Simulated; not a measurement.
# Tb4As4, PBE: a self-consistent calculation at fixed positions

Program: an electronic-structure code (development build), plane waves with its own PAW datasets. The cell is strained, with displaced atoms. It was generated, and needn't be a real material.

## Input

Lengths are in Å, energies in eV and positions fractional. Keys for the starting density, mixing and convergence are left out.

```yaml
crystal:
  lattice:
    - [-2.882482, 5.851506, 2.924953]
    - [2.907013, -2.897602, 5.818136]
    - [2.868213, 2.906655, 0.023926]
  atoms:
    - { symbol: Tb, position: [0.259582, 0.369417, 0.878346], spin: 6.0 }
    - { symbol: Tb, position: [0.252746, 0.869902, 0.396231], spin: 6.0 }
    - { symbol: Tb, position: [0.758533, 0.120764, 0.599614], spin: -6.0 }
    - { symbol: Tb, position: [0.746486, 0.641432, 0.130596], spin: -6.0 }
    - { symbol: As, position: [0.99335, 0.012682, 0.036882] }
    - { symbol: As, position: [0.991057, 0.487199, 0.489021] }
    - { symbol: As, position: [0.50666, 0.753131, 0.755072] }
    - { symbol: As, position: [0.482362, 0.241662, 0.27623] }
kpoints:
  mp_grid: { grid: [3, 3, 5], shift: [0.0, 0.0, 0.0] }
magnetization:
  spin_polarized: true
scf:
  occupations: { method: cold, width: 0.1358 }
hamiltonian:
  pseudopotentials: { kind: paw }
  xc: pbe
basis:
  ecutwfc: 420
```

## Result

- Free energy: -59210.8450 eV per cell, -7401.3556 eV per atom (its zero depends on the PAW datasets)
- Energy extrapolated to zero smearing: -59210.8578 eV per cell
- Valence electrons: 136
- k-points at the start of the run: 23
- Spin: collinear
- Total spin moment of the cell: about 0.0 μB

Electrons near each atom are the smooth valence density's integral over a sphere (radii in Å: Tb 1.40, As 1.40). The spheres may overlap, only waves up to 11 Å⁻¹ are summed, and the values aren't ionic charges. The spin moments are the program's own, from other spheres that don't overlap.

| Atom | Electrons | Spin moment, μB |
|---|---|---|
| Tb 1 | 16.77 | 5.87 |
| Tb 2 | 16.72 | 5.85 |
| Tb 3 | 16.81 | -5.86 |
| Tb 4 | 16.74 | -5.86 |
| As 5 | 14.33 | 0.00 |
| As 6 | 14.21 | 0.00 |
| As 7 | 14.31 | 0.00 |
| As 8 | 14.26 | 0.00 |

Long-wave Fourier components of the smooth valence density, as its integral over the cell times exp(-iG·r), in electrons:

| h k l | d, Å | Re | Im |
|---|---|---|---|
| 0 1 0 | 7.014 | 2.65 | -0.77 |
| 1 0 0 | 6.714 | -0.70 | 0.41 |
| 1 -1 0 | 5.330 | 3.66 | 3.72 |
| 1 1 0 | 4.480 | -2.83 | -1.30 |
| 1 0 1 | 3.926 | 1.61 | -4.23 |
| 0 0 1 | 3.887 | -4.62 | -4.21 |
| 0 2 0 | 3.507 | -3.90 | -0.49 |
| 1 -1 1 | 3.494 | 6.00 | 0.85 |
| 0 1 1 | 3.481 | -2.30 | -0.21 |
| 1 1 1 | 3.361 | -6.78 | 0.14 |
| 2 0 0 | 3.357 | -6.63 | 6.37 |
| 1 -2 0 | 3.354 | -6.14 | 2.23 |
| 0 1 -1 | 3.324 | -6.41 | 4.00 |
| 2 -1 0 | 3.254 | -5.93 | 3.01 |

This state isn't known to be the ground state. An open f shell has many self-consistent states, and a run often ends in a higher one.
